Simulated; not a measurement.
# Pb, r2SCAN: a self-consistent calculation at fixed positions

Program: an electronic-structure code (development build), plane waves with its own PAW datasets. The system is an isolated atom, molecule or cluster in a periodic box.

## Input

Lengths are in Å, energies in eV and positions fractional. Keys for the starting density, mixing and convergence are left out.

```yaml
crystal:
  lattice:
    - [9.851574, 0.0, 0.0]
    - [0.0, 8.879172, 0.0]
    - [0.0, 0.0, 11.224428]
  atoms:
    - { symbol: Pb, position: [0.962747, 0.09583, 0.787778] }
kpoints:
  mp_grid: { grid: [1, 1, 1], shift: [0.0, 0.0, 0.0] }
magnetization:
  spin_polarized: false
scf:
  occupations: { method: fermi_dirac }
  lower_state_search: "off"
hamiltonian:
  pseudopotentials: { kind: paw }
  xc: r2scan
basis:
  ecutwfc: 500
```

## Result

- Free energy: -11917.3083 eV per cell, -11917.3083 eV per atom (its zero depends on the PAW datasets)
- Energy extrapolated to zero smearing: -11917.1176 eV per cell
- Valence electrons: 14
- k-points at the start of the run: 1
- Spin: not polarised

Electrons near each atom are the smooth valence density's integral over a sphere (radii in Å: Pb 1.40). The spheres may overlap, only waves up to 11 Å⁻¹ are summed, and the values aren't ionic charges.

| Atom | Electrons |
|---|---|
| Pb 1 | 11.84 |

Long-wave Fourier components of the smooth valence density, as its integral over the cell times exp(-iG·r), in electrons:

| h k l | d, Å | Re | Im |
|---|---|---|---|
| 0 0 1 | 11.224 | 3.11 | 12.8 |
| 1 0 0 | 9.852 | 12.6 | 3.01 |
| 0 1 0 | 8.879 | 10.5 | -7.25 |
| 1 0 1 | 7.404 | 0.04 | 12.3 |
| 1 0 -1 | 7.404 | 5.59 | -11.0 |
| 0 1 1 | 6.964 | 9.03 | 8.10 |
| 0 1 -1 | 6.964 | -4.33 | -11.3 |
| 1 1 0 | 6.596 | 11.2 | -4.30 |
| 1 -1 0 | 6.596 | 8.01 | 8.87 |
| 1 1 1 | 5.686 | 6.47 | 9.34 |
| 1 1 -1 | 5.686 | -1.48 | -11.3 |
| 1 -1 1 | 5.686 | -6.40 | 9.39 |
| 1 -1 -1 | 5.686 | 9.99 | -5.42 |
| 0 0 2 | 5.612 | -10.0 | 5.16 |

This state isn't known to be the ground state.
